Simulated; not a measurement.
# La3Br3Ga, a composed functional: a self-consistent calculation at fixed positions

Program: an electronic-structure code (development build), plane waves with its own PAW datasets. The cell is strained, with displaced atoms. It was generated, and needn't be a real material.

## Input

Lengths are in Å, energies in eV and positions fractional. Keys for the starting density, mixing and convergence are left out.

```yaml
crystal:
  lattice:
    - [6.208088, 0.01182, 0.037003]
    - [0.01182, 6.274599, -0.007572]
    - [0.037003, -0.007572, 6.25691]
  atoms:
    - { symbol: La, position: [0.491793, 0.509518, 0.987396] }
    - { symbol: La, position: [0.9857, 0.509047, 0.508594] }
    - { symbol: La, position: [0.50247, 0.01417, 0.501143] }
    - { symbol: Br, position: [0.482548, 0.994481, 0.033977] }
    - { symbol: Br, position: [0.020367, 0.493025, 0.974762] }
    - { symbol: Br, position: [0.02733, 0.988923, 0.495593] }
    - { symbol: Ga, position: [0.512234, 0.505631, 0.508357] }
kpoints:
  mp_grid: { grid: [2, 2, 2], shift: [0, 0, 0] }
magnetization:
  spin_polarized: false
scf:
  occupations: { method: fermi_dirac, width: 0.0855 }
hamiltonian:
  pseudopotentials: { kind: paw }
  xc: { preset: r2scan0, exx: 0.333 }
basis:
  ecutwfc: 500
```

## Result

The hybrid ran on the mesh above. Its free energy and density were then corrected to a 3×3×3 mesh, by adding the change that an r2SCAN run showed between the two meshes.

- Free energy: -30970.1839 eV per cell, -4424.3120 eV per atom (its zero depends on the PAW datasets)
- Valence electrons: 67
- k-points at the start of the run: 8
- Spin: not polarised

Electrons near each atom are the smooth valence density's integral over a sphere (radii in Å: La 1.40, Br 1.40, Ga 1.40). The spheres may overlap, only waves up to 11 Å⁻¹ are summed, and the values aren't ionic charges.

| Atom | Electrons |
|---|---|
| La 1 | 8.09 |
| La 2 | 8.09 |
| La 3 | 8.10 |
| Br 4 | 6.17 |
| Br 5 | 6.19 |
| Br 6 | 6.18 |
| Ga 7 | 12.10 |

Long-wave Fourier components of the smooth valence density, as its integral over the cell times exp(-iG·r), in electrons:

| h k l | d, Å | Re | Im |
|---|---|---|---|
| 0 1 0 | 6.275 | -14.7 | 1.00 |
| 0 0 1 | 6.257 | -14.9 | 1.34 |
| 1 0 0 | 6.208 | -14.7 | -0.96 |
| 0 1 -1 | 4.436 | -0.02 | 3.16 |
| 1 0 1 | 4.433 | 0.05 | -1.35 |
| 0 1 1 | 4.425 | 0.02 | -3.49 |
| 1 1 0 | 4.421 | 0.01 | -1.61 |
| 1 -1 0 | 4.405 | 0.07 | -1.86 |
| 1 0 -1 | 4.381 | 0.26 | -2.99 |
| 1 1 1 | 3.622 | -5.90 | 1.64 |
| 1 -1 1 | 3.619 | -6.01 | 4.21 |
| 1 1 -1 | 3.599 | -5.66 | 0.18 |
| 1 -1 -1 | 3.584 | -5.66 | 2.72 |
| 0 2 0 | 3.137 | 31.1 | -1.42 |

This state isn't known to be the ground state.
